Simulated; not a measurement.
# Sn2LaZn2, r2SCAN: a self-consistent calculation at fixed positions

Program: an electronic-structure code (development build), plane waves with its own PAW datasets. The cell is a known structure type with other elements put in, then strained and with its atoms displaced. It was generated, and needn't be a real material.

## Input

Lengths are in Å, energies in eV and positions fractional. Keys for the starting density, mixing and convergence are left out.

```yaml
crystal:
  lattice:
    - [0.000707, 4.681644, -0.000447]
    - [4.681584, 0.000707, -0.00109]
    - [2.342544, 2.341749, -6.008421]
  atoms:
    - { symbol: Sn, position: [0.776347, 0.206777, 0.533857] }
    - { symbol: Sn, position: [0.223633, 0.715053, 0.532847] }
    - { symbol: La, position: [0.012603, 0.959881, 0.974392] }
    - { symbol: Zn, position: [0.371451, 0.380263, 0.230584] }
    - { symbol: Zn, position: [0.649611, 0.576806, 0.760327] }
kpoints:
  mp_grid: { grid: [4, 4, 3], shift: [0.0, 0.0, 0.0] }
magnetization:
  spin_polarized: false
scf:
  occupations: { method: fermi_dirac }
  lower_state_search: "off"
hamiltonian:
  pseudopotentials: { kind: paw }
  xc: r2scan
basis:
  ecutwfc: 500
```

## Result

- Free energy: -24994.4930 eV per cell, -4998.8986 eV per atom (its zero depends on the PAW datasets)
- Energy extrapolated to zero smearing: -24994.4488 eV per cell
- Valence electrons: 63
- k-points at the start of the run: 26
- Spin: not polarised

Electrons near each atom are the smooth valence density's integral over a sphere (radii in Å: Sn 1.40, La 1.40, Zn 1.40). The spheres may overlap, only waves up to 11 Å⁻¹ are summed, and the values aren't ionic charges.

| Atom | Electrons |
|---|---|
| Sn 1 | 12.29 |
| Sn 2 | 12.29 |
| La 3 | 8.07 |
| Zn 4 | 11.08 |
| Zn 5 | 11.34 |

Long-wave Fourier components of the smooth valence density, as its integral over the cell times exp(-iG·r), in electrons:

| h k l | d, Å | Re | Im |
|---|---|---|---|
| 0 0 1 | 6.008 | -13.4 | 6.37 |
| 0 1 1 | 4.363 | -7.54 | 0.46 |
| 1 0 1 | 4.362 | -13.5 | 1.90 |
| 1 0 0 | 4.362 | -3.00 | 0.34 |
| 0 1 0 | 4.362 | -9.45 | -0.47 |
| 1 1 1 | 3.311 | 4.46 | 2.60 |
| 1 -1 0 | 3.310 | 4.27 | -0.69 |
| 0 1 2 | 3.044 | 15.2 | 4.41 |
| 1 0 2 | 3.044 | 14.7 | -0.22 |
| 1 0 -1 | 3.043 | 13.2 | -2.67 |
| 0 1 -1 | 3.043 | 12.0 | 1.02 |
| 0 0 2 | 3.004 | 1.97 | -6.28 |
| 1 1 2 | 2.900 | 20.4 | -0.70 |
| 1 -1 -1 | 2.899 | 16.2 | -1.73 |

This state isn't known to be the ground state.
